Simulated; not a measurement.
# Si2Mn2PrC, PBE +U with spin-orbit coupling: a self-consistent calculation at fixed positions

Program: an electronic-structure code (development build), plane waves with its own PAW datasets. The cell is a known structure type with other elements put in, at an estimated volume. It was generated, and needn't be a real material.

## Input

Lengths are in Å, energies in eV and positions fractional. Keys for the starting density, mixing and convergence are left out.

```yaml
crystal:
  lattice:
    - [4.227455, 0.0, 0.0]
    - [0.0, 4.227455, 0.0]
    - [0.0, 0.0, 5.4267]
  atoms:
    - { symbol: Si, position: [0.5, 0.5, 0.2788] }
    - { symbol: Si, position: [0.5, 0.5, 0.7212] }
    - { symbol: Mn, position: [0.0, 0.5, 0.0], spin: 4.5, spin_axis: [1.0, 0.0, 0.0] }
    - { symbol: Mn, position: [0.5, 0.0, 0.0], spin: 4.5, spin_axis: [1.0, 0.0, 0.0] }
    - { symbol: Pr, position: [0.0, 0.0, 0.5], spin: 2, spin_axis: [1.0, 0.0, 0.0] }
    - { symbol: C, position: [0.0, 0.0, 0.0] }
kpoints:
  mp_grid: { grid: [4, 4, 4], shift: [0.0, 0.0, 0.5] }
magnetization:
  noncollinear: true
  spin_orbit: true
scf:
  occupations: { method: fermi_dirac }
hamiltonian:
  pseudopotentials: { kind: paw_fr }
  xc: pbe
  hubbard:
    sites:
      - { species: Mn, l: d, u_eff: 6.73 }
      - { species: Pr, l: f, u_eff: 5.86 }
    projectors: all-electron-ortho-atomic
basis:
  ecutwfc: 420
```

## Result

- Free energy: -16255.7226 eV per cell, -2709.2871 eV per atom (its zero depends on the PAW datasets)
- Energy extrapolated to zero smearing: -16255.6868 eV per cell
- Valence electrons: 55
- k-points at the start of the run: 18
- Spin: spinor wavefunctions
- Total spin moment of the cell: about (9.0, 0.0, 0.0) μB

Electrons near each atom are the smooth valence density's integral over a sphere (radii in Å: Si 1.40, Mn 1.40, Pr 1.40, C 1.06). The spheres may overlap, only waves up to 11 Å⁻¹ are summed, and the values aren't ionic charges. The spin moments are the program's own, under a smooth weight round each atom that overlaps its neighbours', so an atom can show some of a neighbour's spin and they needn't add up to the total.

| Atom | Electrons | Spin moment (x, y, z), μB |
|---|---|---|
| Si 1 | 3.49 | -0.15, 0.00, 0.00 |
| Si 2 | 3.49 | -0.15, 0.00, 0.00 |
| Mn 3 | 14.51 | 3.77, 0.00, 0.00 |
| Mn 4 | 14.50 | 3.77, 0.00, 0.00 |
| Pr 5 | 10.39 | 1.59, 0.00, 0.00 |
| C 6 | 3.75 | -0.14, 0.00, 0.00 |

Eigenvalues of the Hubbard occupation matrices (spin and orbital together):

- Mn 3 3d: 0.03 0.06 0.07 0.14 0.26 0.89 0.96 0.98 0.98 0.99
- Mn 4 3d: 0.03 0.06 0.07 0.14 0.26 0.89 0.96 0.98 0.98 0.99
- Pr 5 4f: 0.01 0.01 0.01 0.01 0.01 0.01 0.01 0.01 0.01 0.01 0.02 0.03 0.98 0.99

Long-wave Fourier components of the smooth valence density, as its integral over the cell times exp(-iG·r), in electrons:

| h k l | d, Å | Re | Im |
|---|---|---|---|
| 0 0 1 | 5.427 | 19.0 | 0.00 |
| 0 1 0 | 4.228 | 7.03 | 0.00 |
| 1 0 0 | 4.228 | 7.02 | 0.00 |
| 0 1 1 | 3.335 | -3.17 | 0.00 |
| 0 1 -1 | 3.335 | -3.17 | 0.00 |
| 1 0 1 | 3.335 | -3.16 | 0.00 |
| 1 0 -1 | 3.335 | -3.16 | 0.00 |
| 1 1 0 | 2.989 | -10.5 | 0.00 |
| 1 -1 0 | 2.989 | -10.5 | 0.00 |
| 0 0 2 | 2.713 | 24.7 | 0.00 |
| 1 1 1 | 2.618 | -21.6 | 0.00 |
| 1 1 -1 | 2.618 | -21.6 | 0.00 |
| 1 -1 1 | 2.618 | -21.6 | 0.00 |
| 1 -1 -1 | 2.618 | -21.6 | 0.00 |

This state isn't known to be the ground state. An open f shell has many self-consistent states, and a run often ends in a higher one.
